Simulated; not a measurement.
# SHf, r2SCAN: a self-consistent calculation at fixed positions

Program: an electronic-structure code (development build), plane waves with its own PAW datasets. The cell is a known structure type with other elements put in, then strained and with its atoms displaced. It was generated, and needn't be a real material.

## Input

Lengths are in Å, energies in eV and positions fractional. Keys for the starting density, mixing and convergence are left out.

```yaml
crystal:
  lattice:
    - [-0.007122, 2.664844, 2.665879]
    - [2.66741, 0.001935, 2.656821]
    - [2.685398, 2.673775, -0.016054]
  atoms:
    - { symbol: S, position: [0.999627, 0.022348, 0.003508] }
    - { symbol: Hf, position: [0.495389, 0.517554, 0.452054] }
kpoints:
  mp_grid: { grid: [6, 6, 6], shift: [0.5, 0.0, 0.5] }
magnetization:
  spin_polarized: false
scf:
  occupations: { method: fermi_dirac }
  lower_state_search: "off"
hamiltonian:
  pseudopotentials: { kind: paw }
  xc: r2scan
basis:
  ecutwfc: 500
```

## Result

- Free energy: -16641.1456 eV per cell, -8320.5728 eV per atom (its zero depends on the PAW datasets)
- Energy extrapolated to zero smearing: -16641.1213 eV per cell
- Valence electrons: 32
- k-points at the start of the run: 108
- Spin: not polarised

Electrons near each atom are the smooth valence density's integral over a sphere (radii in Å: S 1.32, Hf 1.40). The spheres may overlap, only waves up to 11 Å⁻¹ are summed, and the values aren't ionic charges.

| Atom | Electrons |
|---|---|
| S 1 | 5.63 |
| Hf 2 | 23.96 |

Long-wave Fourier components of the smooth valence density, as the integral over the cell of the density times exp(-iG·r), in electrons:

| h k l | d, Å | Re | Im |
|---|---|---|---|
| 0 0 1 | 3.103 | -14.1 | -5.39 |
| 1 0 0 | 3.089 | -14.9 | -0.51 |
| 1 1 1 | 3.078 | -14.5 | -4.36 |
| 0 1 0 | 3.075 | -14.8 | 1.55 |
| 0 1 1 | 2.680 | 17.8 | 2.72 |
| 1 1 0 | 2.669 | 18.0 | -1.58 |
| 1 0 1 | 2.668 | 17.2 | 5.15 |
| 1 0 -1 | 1.900 | 11.6 | -3.04 |
| 1 1 2 | 1.895 | 10.5 | 5.52 |
| 0 1 -1 | 1.890 | 11.0 | -4.59 |
| 1 -1 0 | 1.887 | 11.8 | 1.65 |
| 2 1 1 | 1.885 | 11.5 | 2.67 |
| 1 2 1 | 1.882 | 11.8 | 1.05 |
| 0 1 2 | 1.621 | -7.90 | -4.27 |

This state isn't known to be the ground state.
